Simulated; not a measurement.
# Co3Ta, PBE: a self-consistent calculation at fixed positions

Program: an electronic-structure code (development build), plane waves with its own PAW datasets. The cell is disordered. It was generated, and needn't be a real material.

## Input

Lengths are in Å, energies in eV and positions fractional. Keys for the starting density, mixing and convergence are left out.

```yaml
crystal:
  lattice:
    - [3.599353, -0.162911, -0.121021]
    - [-0.369482, 4.149414, -0.212895]
    - [-0.094832, 0.155652, 3.417135]
  atoms:
    - { symbol: Co, position: [0.261063, 0.48834, 0.868298] }
    - { symbol: Co, position: [0.77689, 0.515851, 0.271311] }
    - { symbol: Co, position: [0.646493, 0.947396, 0.840537] }
    - { symbol: Ta, position: [0.147778, 0.058792, 0.359341] }
kpoints:
  mp_grid: { grid: [5, 4, 5], shift: [0.0, 0.0, 0.5] }
magnetization:
  spin_polarized: false
scf:
  occupations: { method: cold, width: 0.0252 }
  lower_state_search: "off"
hamiltonian:
  pseudopotentials: { kind: paw }
  xc: pbe
basis:
  ecutwfc: 420
```

## Result

- Free energy: -25309.7520 eV per cell, -6327.4380 eV per atom (its zero depends on the PAW datasets)
- Energy extrapolated to zero smearing: -25309.7520 eV per cell
- Valence electrons: 64
- k-points at the start of the run: 51
- Spin: not polarised

Electrons near each atom are the smooth valence density's integral over a sphere (radii in Å: Co 1.39, Ta 1.40). The spheres may overlap, only waves up to 11 Å⁻¹ are summed, and the values aren't ionic charges.

| Atom | Electrons |
|---|---|
| Co 1 | 17.16 |
| Co 2 | 17.09 |
| Co 3 | 17.16 |
| Ta 4 | 11.50 |

Long-wave Fourier components of the smooth valence density, as its integral over the cell times exp(-iG·r), in electrons:

| h k l | d, Å | Re | Im |
|---|---|---|---|
| 0 1 0 | 4.135 | -6.80 | 1.83 |
| 1 0 0 | 3.566 | -2.19 | 4.44 |
| 0 0 1 | 3.415 | 9.74 | 2.05 |
| 1 -1 0 | 2.897 | 2.34 | 8.37 |
| 0 1 -1 | 2.648 | -0.71 | -5.76 |
| 0 1 1 | 2.618 | -6.54 | 10.9 |
| 1 0 -1 | 2.550 | -15.2 | 9.16 |
| 1 1 0 | 2.540 | -11.2 | 1.77 |
| 1 0 1 | 2.391 | 2.33 | -12.0 |
| 1 -1 -1 | 2.258 | 25.3 | 19.1 |
| 1 -1 1 | 2.163 | -30.0 | 11.2 |
| 1 1 -1 | 2.092 | 19.4 | 18.4 |
| 0 2 0 | 2.067 | 29.7 | 3.09 |
| 1 1 1 | 1.988 | -27.5 | 7.67 |

This state isn't known to be the ground state.
